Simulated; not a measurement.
# Y3Ag3Mg3, a composed functional: a self-consistent calculation at fixed positions

Program: an electronic-structure code (development build), plane waves with its own PAW datasets. The cell is strained, with displaced atoms. It was generated, and needn't be a real material.

## Input

Lengths are in Å, energies in eV and positions fractional. Keys for the starting density, mixing and convergence are left out.

```yaml
crystal:
  lattice:
    - [3.88866, 6.611571, 0.015937]
    - [-3.621383, 6.457258, -0.044697]
    - [0.032751, -0.008969, 4.304664]
  atoms:
    - { symbol: "Y", position: [0.56053, 0.44889, 0.510928] }
    - { symbol: "Y", position: [0.367534, 0.030568, 0.492544] }
    - { symbol: "Y", position: [0.017467, 0.552033, 0.4806] }
    - { symbol: Ag, position: [0.32906, 0.312326, 0.986615] }
    - { symbol: Ag, position: [0.654891, 0.700961, 0.008836] }
    - { symbol: Ag, position: [0.020133, 0.988809, 0.551057] }
    - { symbol: Mg, position: [0.247328, 0.697518, 0.013288] }
    - { symbol: Mg, position: [0.726299, 0.011141, 0.972555] }
    - { symbol: Mg, position: [0.974592, 0.252068, 0.037367] }
kpoints:
  mp_grid: { grid: [3, 3, 4], shift: [0.0, 0.0, 0.0] }
magnetization:
  spin_polarized: false
scf:
  occupations: { method: fermi_dirac }
  lower_state_search: "off"
hamiltonian:
  pseudopotentials: { kind: paw }
  xc:
    exchange: { pbe: { weight: 1.0, kappa: 1.086, mu: 0.2679 } }
    correlation: { pbe: { weight: 1.0, beta: 0.084 } }
basis:
  ecutwfc: 420
```

## Result

- Free energy: -40310.3984 eV per cell, -4478.9332 eV per atom (its zero depends on the PAW datasets)
- Energy extrapolated to zero smearing: -40310.2891 eV per cell
- Valence electrons: 120
- k-points at the start of the run: 19
- Spin: not polarised

Electrons near each atom are the smooth valence density's integral over a sphere (radii in Å: Y 1.40, Ag 1.40, Mg 1.40). The spheres may overlap, only waves up to 11 Å⁻¹ are summed, and the values aren't ionic charges.

| Atom | Electrons |
|---|---|
| Y 1 | 8.77 |
| Y 2 | 8.85 |
| Y 3 | 8.81 |
| Ag 4 | 18.27 |
| Ag 5 | 18.13 |
| Ag 6 | 18.13 |
| Mg 7 | 9.06 |
| Mg 8 | 8.98 |
| Mg 9 | 9.01 |

Long-wave Fourier components of the smooth valence density, as its integral over the cell times exp(-iG·r), in electrons:

| h k l | d, Å | Re | Im |
|---|---|---|---|
| 1 0 0 | 6.625 | 1.42 | -6.14 |
| 1 1 0 | 6.530 | -1.62 | -0.12 |
| 0 1 0 | 6.395 | 3.11 | -1.10 |
| 0 0 1 | 4.304 | 18.6 | 3.39 |
| 2 1 0 | 3.835 | 29.9 | -4.75 |
| 1 -1 0 | 3.752 | 27.3 | 6.37 |
| 1 2 0 | 3.700 | 21.6 | 3.18 |
| 1 0 1 | 3.629 | -17.8 | 6.45 |
| 1 1 -1 | 3.602 | -15.0 | 0.18 |
| 0 1 -1 | 3.597 | -13.3 | -5.92 |
| 1 0 -1 | 3.591 | -18.0 | 3.64 |
| 1 1 1 | 3.586 | -22.9 | 9.37 |
| 0 1 1 | 3.545 | -11.6 | 5.71 |
| 2 0 0 | 3.313 | 2.54 | -4.21 |

This state isn't known to be the ground state.
